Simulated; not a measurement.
# Ge4Pd4Sr4, a composed functional: a self-consistent calculation at fixed positions

Program: an electronic-structure code (development build), plane waves with its own PAW datasets. The cell is a known structure type with other elements put in, then strained and with its atoms displaced. It was generated, and needn't be a real material.

## Input

Lengths are in Å, energies in eV and positions fractional. Keys for the starting density, mixing and convergence are left out.

```yaml
crystal:
  lattice:
    - [7.138404, 0.015598, 0.011619]
    - [0.009872, 4.535115, 0.002551]
    - [0.012603, 0.004371, 7.704528]
  atoms:
    - { symbol: Ge, position: [0.294796, 0.213279, 0.399669] }
    - { symbol: Ge, position: [0.196672, 0.749819, 0.91603] }
    - { symbol: Ge, position: [0.788937, 0.261, 0.09729] }
    - { symbol: Ge, position: [0.700566, 0.761775, 0.593633] }
    - { symbol: Pd, position: [0.184643, 0.288771, 0.070874] }
    - { symbol: Pd, position: [0.30754, 0.762681, 0.582958] }
    - { symbol: Pd, position: [0.728832, 0.250004, 0.416649] }
    - { symbol: Pd, position: [0.829921, 0.746475, 0.915877] }
    - { symbol: Sr, position: [0.013143, 0.261468, 0.707649] }
    - { symbol: Sr, position: [0.499276, 0.732325, 0.211216] }
    - { symbol: Sr, position: [0.528883, 0.279754, 0.805619] }
    - { symbol: Sr, position: [0.004341, 0.774061, 0.303531] }
kpoints:
  mp_grid: { grid: [3, 4, 3], shift: [0.5, 0.5, 0.5] }
magnetization:
  spin_polarized: false
scf:
  occupations: { method: fermi_dirac, width: 0.0261 }
  lower_state_search: "off"
hamiltonian:
  pseudopotentials: { kind: paw }
  xc:
    exchange: { pbe: { weight: 1.0, kappa: 0.904, mu: 0.2503 } }
    correlation: pbe
basis:
  ecutwfc: 420
```

## Result

- Free energy: -59497.7230 eV per cell, -4958.1436 eV per atom (its zero depends on the PAW datasets)
- Energy extrapolated to zero smearing: -59497.7155 eV per cell
- Valence electrons: 168
- k-points at the start of the run: 18
- Spin: not polarised

Electrons near each atom are the smooth valence density's integral over a sphere (radii in Å: Ge 1.40, Pd 1.40, Sr 1.40). The spheres may overlap, only waves up to 11 Å⁻¹ are summed, and the values aren't ionic charges.

| Atom | Electrons |
|---|---|
| Ge 1 | 12.97 |
| Ge 2 | 13.07 |
| Ge 3 | 13.02 |
| Ge 4 | 12.97 |
| Pd 5 | 17.38 |
| Pd 6 | 17.33 |
| Pd 7 | 17.38 |
| Pd 8 | 17.38 |
| Sr 9 | 8.21 |
| Sr 10 | 8.18 |
| Sr 11 | 8.18 |
| Sr 12 | 8.21 |

Long-wave Fourier components of the smooth valence density, as its integral over the cell times exp(-iG·r), in electrons:

| h k l | d, Å | Re | Im |
|---|---|---|---|
| 0 0 1 | 7.705 | 1.02 | -0.27 |
| 1 0 0 | 7.138 | 6.50 | 1.05 |
| 1 0 1 | 5.245 | 21.9 | -1.48 |
| 1 0 -1 | 5.228 | 21.3 | -1.73 |
| 0 1 0 | 4.535 | -1.49 | 0.69 |
| 0 1 1 | 3.910 | -36.2 | -1.56 |
| 0 1 -1 | 3.906 | 19.6 | -0.65 |
| 0 0 2 | 3.852 | 26.1 | 2.64 |
| 1 1 0 | 3.836 | 2.46 | -2.16 |
| 1 -1 0 | 3.820 | -3.98 | 0.55 |
| 2 0 0 | 3.569 | -52.1 | 1.47 |
| 1 1 1 | 3.437 | -10.3 | 6.95 |
| 1 1 -1 | 3.430 | -6.32 | 10.1 |
| 1 -1 1 | 3.424 | 9.77 | 0.36 |

This state isn't known to be the ground state.
